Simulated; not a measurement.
# O5Lu5Bi, r2SCAN with spin-orbit coupling: a self-consistent calculation at fixed positions

Program: an electronic-structure code (development build), plane waves with its own PAW datasets. The cell is a known structure type with other elements put in, then strained and with its atoms displaced. It was generated, and needn't be a real material.

## Input

Lengths are in Å, energies in eV and positions fractional. Keys for the starting density, mixing and convergence are left out.

```yaml
crystal:
  lattice:
    - [-0.027535, 4.682394, -0.08313]
    - [5.762335, -2.374268, 0.030445]
    - [2.299628, 0.099081, -6.482759]
  atoms:
    - { symbol: O, position: [0.490797, 0.014489, 0.943673] }
    - { symbol: O, position: [0.800452, 0.646598, 0.318182] }
    - { symbol: Lu, position: [0.258711, 0.549937, 0.353359] }
    - { symbol: Bi, position: [0.974576, 0.9689, 0.009377] }
    - { symbol: Lu, position: [0.674672, 0.400764, 0.669488] }
    - { symbol: O, position: [0.145759, 0.321545, 0.655276] }
    - { symbol: Lu, position: [0.999317, 0.008017, 0.464064] }
    - { symbol: Lu, position: [0.661796, 0.344373, 0.148603] }
    - { symbol: O, position: [0.833548, 0.68748, 0.808162] }
    - { symbol: O, position: [0.112495, 0.276376, 0.161362] }
    - { symbol: Lu, position: [0.222814, 0.585887, 0.855646] }
kpoints:
  mp_grid: { grid: [4, 4, 3], shift: [0.5, 0.0, 0.0] }
magnetization:
  noncollinear: true
  spin_orbit: true
scf:
  occupations: { method: fermi_dirac }
hamiltonian:
  pseudopotentials: { kind: paw_fr }
  xc: r2scan
basis:
  ecutwfc: 500
```

## Result

- Free energy: -88820.4938 eV per cell, -8074.5903 eV per atom (its zero depends on the PAW datasets)
- Energy extrapolated to zero smearing: -88820.4025 eV per cell
- Valence electrons: 170
- k-points at the start of the run: 24
- Spin: spinor wavefunctions, with every site's spin moment under 0.01 μB

Electrons near each atom are the smooth valence density's integral over a sphere (radii in Å: O 0.95, Lu 1.40, Bi 1.40). The spheres may overlap, only waves up to 11 Å⁻¹ are summed, and the values aren't ionic charges.

| Atom | Electrons |
|---|---|
| O 1 | 5.61 |
| O 2 | 5.70 |
| Lu 3 | 23.22 |
| Bi 4 | 12.87 |
| Lu 5 | 23.16 |
| O 6 | 5.75 |
| Lu 7 | 22.97 |
| Lu 8 | 23.11 |
| O 9 | 5.74 |
| O 10 | 5.79 |
| Lu 11 | 23.18 |

Long-wave Fourier components of the smooth valence density, as its integral over the cell times exp(-iG·r), in electrons:

| h k l | d, Å | Re | Im |
|---|---|---|---|
| 0 0 1 | 6.475 | -1.87 | -2.48 |
| 0 1 0 | 5.413 | -39.0 | -13.1 |
| 0 1 1 | 5.078 | -8.59 | -6.52 |
| 1 -1 0 | 4.332 | 6.71 | -3.00 |
| 1 0 0 | 4.261 | 19.1 | -1.51 |
| 1 0 1 | 3.863 | -13.6 | 0.29 |
| 1 -1 -1 | 3.784 | -28.0 | 3.30 |
| 0 1 -1 | 3.599 | 5.74 | 7.39 |
| 1 -1 1 | 3.442 | -15.2 | -13.7 |
| 1 0 -1 | 3.318 | -10.8 | 4.80 |
| 0 1 2 | 3.313 | 1.28 | 4.53 |
| 0 0 2 | 3.238 | -5.76 | 10.6 |
| 1 -2 -1 | 2.922 | 8.52 | 0.54 |
| 1 1 1 | 2.913 | -7.01 | -0.34 |

This state isn't known to be the ground state.
